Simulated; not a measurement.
# Sr2Mg, r2SCAN: a self-consistent calculation at fixed positions

Program: an electronic-structure code (development build), plane waves with its own PAW datasets. The cell is a crystal's, with a point defect. It was generated, and needn't be a real material.

## Input

Lengths are in Å, energies in eV and positions fractional. Keys for the starting density, mixing and convergence are left out.

```yaml
crystal:
  lattice:
    - [8.152407, 0.042531, -0.122822]
    - [0.021265, 3.946313, -0.060177]
    - [-0.061411, -0.060177, 3.813748]
  atoms:
    - { symbol: Sr, position: [0.244427, 0.547517, 0.574293] }
    - { symbol: Sr, position: [0.78452, 0.508756, 0.526389] }
    - { symbol: Mg, position: [0.01044, 0.968369, 0.942681] }
kpoints:
  mp_grid: { grid: [3, 5, 5], shift: [0.0, 0.0, 0.0] }
magnetization:
  spin_polarized: false
scf:
  occupations: { method: fermi_dirac, width: 0.0321 }
  lower_state_search: "off"
hamiltonian:
  pseudopotentials: { kind: paw }
  xc: r2scan
basis:
  ecutwfc: 500
```

## Result

- Free energy: -9035.5092 eV per cell, -3011.8364 eV per atom (its zero depends on the PAW datasets)
- Energy extrapolated to zero smearing: -9035.5043 eV per cell
- Valence electrons: 30
- k-points at the start of the run: 38
- Spin: not polarised

Electrons near each atom are the smooth valence density's integral over a sphere (radii in Å: Sr 1.40, Mg 1.40). The spheres may overlap, only waves up to 11 Å⁻¹ are summed, and the values aren't ionic charges.

| Atom | Electrons |
|---|---|
| Sr 1 | 8.04 |
| Sr 2 | 8.05 |
| Mg 3 | 9.02 |

Long-wave Fourier components of the smooth valence density, as its integral over the cell times exp(-iG·r), in electrons:

| h k l | d, Å | Re | Im |
|---|---|---|---|
| 1 0 0 | 8.149 | 11.6 | -0.82 |
| 2 0 0 | 4.074 | -3.67 | 1.09 |
| 0 1 0 | 3.945 | -3.71 | 3.63 |
| 0 0 1 | 3.811 | -3.42 | 6.28 |
| 1 1 0 | 3.564 | 7.37 | 1.08 |
| 1 -1 0 | 3.537 | 4.58 | -2.24 |
| 1 0 -1 | 3.494 | 3.94 | -3.82 |
| 1 0 1 | 3.412 | 7.29 | 2.14 |
| 2 1 0 | 2.848 | 14.9 | -2.54 |
| 2 0 -1 | 2.827 | 13.9 | -2.21 |
| 2 -1 0 | 2.820 | 14.5 | -2.29 |
| 0 1 -1 | 2.784 | 15.1 | 0.08 |
| 2 0 1 | 2.741 | 13.8 | -2.39 |
| 3 0 0 | 2.716 | 3.71 | -0.51 |

This state isn't known to be the ground state.
